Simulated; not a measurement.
# S2HRb2, a composed functional: a self-consistent calculation at fixed positions

Program: an electronic-structure code (development build), plane waves with its own PAW datasets. The cell is a crystal's, with a point defect. It was generated, and needn't be a real material.

## Input

Lengths are in Å, energies in eV and positions fractional. Keys for the starting density, mixing and convergence are left out.

```yaml
crystal:
  lattice:
    - [4.117574, -0.000666, 0.157805]
    - [-0.000686, 4.345191, 0.001955]
    - [1.839788, 0.00299, 7.186341]
  atoms:
    - { symbol: S, position: [0.180539, 0.241878, 0.239835] }
    - { symbol: S, position: [0.842591, 0.750408, 0.76923] }
    - { symbol: H, position: [0.930362, 0.753105, 0.613425] }
    - { symbol: Rb, position: [0.318638, 0.245834, 0.814183] }
    - { symbol: Rb, position: [0.680345, 0.753507, 0.178419] }
kpoints:
  mp_grid: { grid: [5, 4, 3], shift: [0.0, 0.5, 0.5] }
magnetization:
  spin_polarized: false
scf:
  occupations: { method: fermi_dirac }
  lower_state_search: "off"
hamiltonian:
  pseudopotentials: { kind: paw }
  xc: { exchange: { b88: 0.69, slater: 0.31 }, correlation: lyp }
basis:
  ecutwfc: 420
```

## Result

- Free energy: -8262.2975 eV per cell, -1652.4595 eV per atom (its zero depends on the PAW datasets)
- Energy extrapolated to zero smearing: -8262.2056 eV per cell
- Valence electrons: 31
- k-points at the start of the run: 30
- Spin: not polarised

Electrons near each atom are the smooth valence density's integral over a sphere (radii in Å: S 1.32, H 0.66, Rb 1.40). The spheres may overlap, only waves up to 11 Å⁻¹ are summed, and the values aren't ionic charges.

| Atom | Electrons |
|---|---|
| S 1 | 5.14 |
| S 2 | 5.80 |
| H 3 | 1.04 |
| Rb 4 | 7.55 |
| Rb 5 | 7.54 |

Long-wave Fourier components of the smooth valence density, as its integral over the cell times exp(-iG·r), in electrons:

| h k l | d, Å | Re | Im |
|---|---|---|---|
| 0 0 1 | 7.111 | 6.58 | 0.73 |
| 0 1 0 | 4.345 | 0.52 | 0.71 |
| 1 0 1 | 3.966 | 0.17 | 1.02 |
| 1 0 0 | 3.950 | -0.22 | 0.00 |
| 0 1 1 | 3.709 | 2.00 | -0.24 |
| 0 1 -1 | 3.706 | -1.79 | 0.04 |
| 0 0 2 | 3.555 | -13.5 | -0.57 |
| 1 0 2 | 3.122 | 5.15 | 0.26 |
| 1 0 -1 | 3.098 | -3.82 | -0.70 |
| 1 -1 1 | 2.929 | 9.17 | 0.41 |
| 1 1 1 | 2.929 | -9.18 | -0.55 |
| 1 -1 0 | 2.924 | 12.0 | -1.02 |
| 1 1 0 | 2.922 | -12.0 | 0.77 |
| 0 1 2 | 2.753 | 5.08 | 0.19 |

This state isn't known to be the ground state.
